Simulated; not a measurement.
# Cs2Ni2Br6, a composed functional: a self-consistent calculation at fixed positions

Program: an electronic-structure code (development build), plane waves with its own PAW datasets. The cell is strained, with displaced atoms. It was generated, and needn't be a real material.

## Input

Lengths are in Å, energies in eV and positions fractional. Keys for the starting density, mixing and convergence are left out.

```yaml
crystal:
  lattice:
    - [7.299545, 0.07233, -0.150925]
    - [-3.587133, 6.351926, -0.144253]
    - [-0.125967, -0.21175, 6.263618]
  atoms:
    - { symbol: Cs, position: [0.327051, 0.664204, 0.74527] }
    - { symbol: Cs, position: [0.669733, 0.32991, 0.250775] }
    - { symbol: Ni, position: [0.999741, 0.998713, 0.005303] }
    - { symbol: Ni, position: [0.007137, 0.001786, 0.505322] }
    - { symbol: Br, position: [0.154803, 0.312628, 0.246997] }
    - { symbol: Br, position: [0.844275, 0.156308, 0.746688] }
    - { symbol: Br, position: [0.680305, 0.842421, 0.249334] }
    - { symbol: Br, position: [0.844971, 0.68142, 0.748736] }
    - { symbol: Br, position: [0.158841, 0.843935, 0.24763] }
    - { symbol: Br, position: [0.319197, 0.160581, 0.747435] }
kpoints:
  mp_grid: { grid: [3, 3, 3], shift: [0.5, 0.5, 0.5] }
magnetization:
  spin_polarized: false
scf:
  occupations: { method: fermi_dirac }
  lower_state_search: "off"
hamiltonian:
  pseudopotentials: { kind: paw }
  xc:
    exchange: { pbe: { weight: 1.0, kappa: 1.092, mu: 0.2174 } }
    correlation: lyp
basis:
  ecutwfc: 420
```

## Result

- Free energy: -39741.6006 eV per cell, -3974.1601 eV per atom (its zero depends on the PAW datasets)
- Energy extrapolated to zero smearing: -39741.4094 eV per cell
- Valence electrons: 96
- k-points at the start of the run: 14
- Spin: not polarised

Electrons near each atom are the smooth valence density's integral over a sphere (radii in Å: Cs 1.40, Ni 1.38, Br 1.40). The spheres may overlap, only waves up to 11 Å⁻¹ are summed, and the values aren't ionic charges.

| Atom | Electrons |
|---|---|
| Cs 1 | 6.69 |
| Cs 2 | 6.69 |
| Ni 3 | 17.39 |
| Ni 4 | 17.38 |
| Br 5 | 6.14 |
| Br 6 | 6.12 |
| Br 7 | 6.12 |
| Br 8 | 6.12 |
| Br 9 | 6.13 |
| Br 10 | 6.13 |

Long-wave Fourier components of the smooth valence density, as the integral over the cell of the density times exp(-iG·r), in electrons:

| h k l | d, Å | Re | Im |
|---|---|---|---|
| 1 0 0 | 6.380 | 34.9 | -0.84 |
| 0 1 0 | 6.376 | 34.7 | -0.32 |
| 1 -1 0 | 6.284 | 34.0 | -0.61 |
| 0 0 1 | 6.249 | -0.27 | 0.00 |
| 1 0 -1 | 4.626 | -2.08 | 0.49 |
| 0 1 -1 | 4.622 | 2.05 | 0.72 |
| 1 -1 -1 | 4.433 | 1.67 | 0.25 |
| 1 -1 1 | 4.429 | -1.45 | 0.44 |
| 0 1 1 | 4.319 | -1.85 | -0.10 |
| 1 0 1 | 4.319 | 2.20 | 0.86 |
| 1 1 0 | 3.701 | 30.0 | -0.62 |
| 2 -1 0 | 3.647 | 29.8 | -1.30 |
| 1 -2 0 | 3.645 | 29.9 | -0.26 |
| 1 1 -1 | 3.301 | 0.42 | 0.95 |

This state isn't known to be the ground state. Spin polarisation was switched off, and a magnetic state may lie much lower.
